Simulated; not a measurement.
# S4F4Tb4, PBE: a self-consistent calculation at fixed positions

Program: an electronic-structure code (development build), plane waves with its own PAW datasets. The cell is strained, with displaced atoms. It was generated, and needn't be a real material.

## Input

Lengths are in Å, energies in eV and positions fractional. Keys for the starting density, mixing and convergence are left out.

```yaml
crystal:
  lattice:
    - [7.732846, 0.042757, 0.016403]
    - [0.021378, 3.920577, 0.028707]
    - [0.01472, 0.051524, 7.004143]
  atoms:
    - { symbol: S, position: [0.106537, 0.266018, 0.659256] }
    - { symbol: S, position: [0.600022, 0.276376, 0.65968] }
    - { symbol: S, position: [0.382417, 0.68969, 0.311558] }
    - { symbol: S, position: [0.875059, 0.779818, 0.345266] }
    - { symbol: F, position: [0.379248, 0.307102, 0.01622] }
    - { symbol: F, position: [0.863922, 0.315056, 0.016631] }
    - { symbol: F, position: [0.126485, 0.726255, 0.995826] }
    - { symbol: F, position: [0.616439, 0.739956, 0.999605] }
    - { symbol: Tb, position: [0.129705, 0.262166, 0.249763] }
    - { symbol: Tb, position: [0.642363, 0.324201, 0.224307] }
    - { symbol: Tb, position: [0.388498, 0.765773, 0.790349] }
    - { symbol: Tb, position: [0.867197, 0.738443, 0.778951] }
kpoints:
  mp_grid: { grid: [3, 5, 3], shift: [0.0, 0.0, 0.5] }
magnetization:
  spin_polarized: false
scf:
  occupations: { method: fermi_dirac }
  lower_state_search: "off"
hamiltonian:
  pseudopotentials: { kind: paw }
  xc: pbe
basis:
  ecutwfc: 420
```

## Result

- Free energy: -46616.8752 eV per cell, -3884.7396 eV per atom (its zero depends on the PAW datasets)
- Energy extrapolated to zero smearing: -46615.2515 eV per cell
- Valence electrons: 128
- k-points at the start of the run: 23
- Spin: not polarised

Electrons near each atom are the smooth valence density's integral over a sphere (radii in Å: S 1.32, F 0.96, Tb 1.40). The spheres may overlap, only waves up to 11 Å⁻¹ are summed, and the values aren't ionic charges.

| Atom | Electrons |
|---|---|
| S 1 | 5.31 |
| S 2 | 5.37 |
| S 3 | 5.37 |
| S 4 | 5.36 |
| F 5 | 6.71 |
| F 6 | 6.73 |
| F 7 | 6.70 |
| F 8 | 6.75 |
| Tb 9 | 16.74 |
| Tb 10 | 16.88 |
| Tb 11 | 16.76 |
| Tb 12 | 16.73 |

Long-wave Fourier components of the smooth valence density, as its integral over the cell times exp(-iG·r), in electrons:

| h k l | d, Å | Re | Im |
|---|---|---|---|
| 1 0 0 | 7.732 | -1.62 | 2.68 |
| 0 0 1 | 7.003 | 26.2 | -2.14 |
| 1 0 1 | 5.202 | -4.72 | -0.77 |
| 1 0 -1 | 5.180 | -3.02 | 2.79 |
| 0 1 0 | 3.920 | -14.5 | 1.91 |
| 2 0 0 | 3.866 | -0.36 | 0.28 |
| 1 1 0 | 3.512 | 1.08 | -6.61 |
| 0 0 2 | 3.502 | -31.7 | 4.06 |
| 1 -1 0 | 3.481 | 4.01 | -1.63 |
| 0 1 1 | 3.442 | -44.8 | 12.3 |
| 0 1 -1 | 3.400 | 33.0 | -2.26 |
| 2 0 1 | 3.391 | -38.1 | 9.20 |
| 2 0 -1 | 3.379 | 35.7 | -1.97 |
| 1 0 2 | 3.195 | 2.88 | 0.52 |

This state isn't known to be the ground state.
